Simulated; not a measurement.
# As4Se4I4, a composed functional: a self-consistent calculation at fixed positions

Program: an electronic-structure code (development build), plane waves with its own PAW datasets. The cell is a slab in vacuum. It was generated, and needn't be a real material.

## Input

Lengths are in Å, energies in eV and positions fractional. Keys for the starting density, mixing and convergence are left out.

```yaml
crystal:
  lattice:
    - [8.405922, 0.0, 0.0]
    - [0.741934, 9.921707, 0.0]
    - [0.0, 0.0, 19.74491666]
  atoms:
    - { symbol: As, position: [0.900845, 0.132089, 0.43049055] }
    - { symbol: As, position: [0.635142, 0.605916, 0.54694324] }
    - { symbol: As, position: [0.391474, 0.405419, 0.43564214] }
    - { symbol: As, position: [0.117693, 0.897869, 0.53891665] }
    - { symbol: Se, position: [0.169282, 0.059164, 0.4678749] }
    - { symbol: Se, position: [0.318998, 0.545168, 0.54886251] }
    - { symbol: Se, position: [0.635779, 0.448665, 0.46051459] }
    - { symbol: Se, position: [0.756785, 0.959246, 0.54596332] }
    - { symbol: I, position: [0.446986, 0.79822, 0.44149435] }
    - { symbol: I, position: [0.997133, 0.337341, 0.56552034] }
    - { symbol: I, position: [0.975691, 0.678895, 0.46024777] }
    - { symbol: I, position: [0.495628, 0.167701, 0.56950945] }
kpoints:
  mp_grid: { grid: [2, 2, 1], shift: [0.5, 0.5, 0.0] }
magnetization:
  spin_polarized: false
scf:
  occupations: { method: fermi_dirac }
  lower_state_search: "off"
hamiltonian:
  pseudopotentials: { kind: paw }
  xc: { exchange: { b88: 0.2, rpw86: 0.8 }, correlation: vwn5 }
efield:
  axis: 3
  dipole_correction: true
  amplitude: -0.068
basis:
  ecutwfc: 420
```

## Result

- Free energy: -72314.2174 eV per cell, -6026.1848 eV per atom (its zero depends on the PAW datasets)
- Energy extrapolated to zero smearing: -72314.0176 eV per cell
- Valence electrons: 192
- k-points at the start of the run: 2
- Spin: not polarised

Electrons near each atom are the smooth valence density's integral over a sphere (radii in Å: As 1.40, Se 1.40, I 1.40). The spheres may overlap, only waves up to 11 Å⁻¹ are summed, and the values aren't ionic charges.

| Atom | Electrons |
|---|---|
| As 1 | 13.61 |
| As 2 | 13.72 |
| As 3 | 13.91 |
| As 4 | 13.84 |
| Se 5 | 15.10 |
| Se 6 | 14.73 |
| Se 7 | 15.20 |
| Se 8 | 14.60 |
| I 9 | 15.01 |
| I 10 | 15.00 |
| I 11 | 15.00 |
| I 12 | 14.98 |

Long-wave Fourier components of the smooth valence density, as the integral over the cell of the density times exp(-iG·r), in electrons:

| h k l | d, Å | Re | Im |
|---|---|---|---|
| 0 0 1 | 19.745 | -179 | 1.75 |
| 0 1 0 | 9.922 | -4.70 | -1.28 |
| 0 0 2 | 9.873 | 144 | -2.98 |
| 0 1 1 | 8.865 | 8.15 | -0.05 |
| 0 1 -1 | 8.865 | 0.62 | -1.13 |
| 1 0 0 | 8.383 | -5.95 | -2.88 |
| 1 0 1 | 7.716 | 2.97 | 2.57 |
| 1 0 -1 | 7.716 | 6.87 | 3.16 |
| 0 1 2 | 6.998 | -9.34 | 4.26 |
| 0 1 -2 | 6.998 | 2.44 | 6.62 |
| 1 1 0 | 6.652 | 28.8 | -3.93 |
| 0 0 3 | 6.582 | -94.2 | 3.39 |
| 1 0 2 | 6.390 | 1.51 | -2.30 |
| 1 0 -2 | 6.390 | -5.74 | -3.31 |

This state isn't known to be the ground state.
